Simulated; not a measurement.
# Cu2CaS2, a composed functional: a self-consistent calculation at fixed positions

Program: an electronic-structure code (development build), plane waves with its own PAW datasets. The cell is strained, with displaced atoms. It was generated, and needn't be a real material.

## Input

Lengths are in Å, energies in eV and positions fractional. Keys for the starting density, mixing and convergence are left out.

```yaml
crystal:
  lattice:
    - [2.002772, 3.465889, 0.005809]
    - [-2.006344, 3.467951, 0.007853]
    - [-0.003384, 0.01306, 6.649686]
  atoms:
    - { symbol: Cu, position: [0.331835, 0.293228, 0.36523], spin: 1.0 }
    - { symbol: Cu, position: [0.581816, 0.646817, 0.637853], spin: 1.0 }
    - { symbol: Ca, position: [0.999319, 0.929314, 0.992411] }
    - { symbol: S, position: [0.39349, 0.265711, 0.742207] }
    - { symbol: S, position: [0.64396, 0.600529, 0.27753] }
kpoints:
  mp_grid: { grid: [3, 3, 2], shift: [0, 0, 0] }
magnetization:
  spin_polarized: true
scf:
  occupations: { method: fermi_dirac }
hamiltonian:
  pseudopotentials: { kind: paw }
  xc: { preset: r2scan0, exx: 0.27 }
basis:
  ecutwfc: 500
```

## Result

The hybrid ran on the mesh above. Its free energy and density were then corrected to a 5×5×3 mesh, by adding the change that an r2SCAN run showed between the two meshes.

- Free energy: -16896.0401 eV per cell, -3379.2080 eV per atom (its zero depends on the PAW datasets)
- Valence electrons: 60
- k-points at the start of the run: 10
- Spin: collinear, with every site's spin moment under 0.01 μB

Electrons near each atom are the smooth valence density's integral over a sphere (radii in Å: Cu 1.40, Ca 1.40, S 1.32). The spheres may overlap, only waves up to 11 Å⁻¹ are summed, and the values aren't ionic charges.

| Atom | Electrons |
|---|---|
| Cu 1 | 18.58 |
| Cu 2 | 18.74 |
| Ca 3 | 8.37 |
| S 4 | 5.60 |
| S 5 | 5.51 |

Long-wave Fourier components of the smooth valence density, as its integral over the cell times exp(-iG·r), in electrons:

| h k l | d, Å | Re | Im |
|---|---|---|---|
| 0 0 1 | 6.650 | -16.1 | 0.69 |
| 0 1 0 | 3.472 | -10.9 | -1.28 |
| 1 0 0 | 3.469 | -19.6 | -5.32 |
| 1 1 0 | 3.467 | -4.91 | -2.16 |
| 0 0 2 | 3.325 | -4.46 | 1.45 |
| 0 1 1 | 3.082 | -1.49 | 2.44 |
| 1 1 1 | 3.079 | 24.6 | 13.4 |
| 1 0 1 | 3.077 | 7.84 | -1.02 |
| 1 0 -1 | 3.074 | 30.5 | 8.14 |
| 0 1 -1 | 3.074 | 29.3 | 5.73 |
| 1 1 -1 | 3.069 | -3.07 | -2.64 |
| 0 1 2 | 2.405 | 29.4 | 6.81 |
| 1 1 2 | 2.404 | -15.8 | -7.36 |
| 1 0 2 | 2.402 | 26.4 | 5.25 |

This state isn't known to be the ground state.
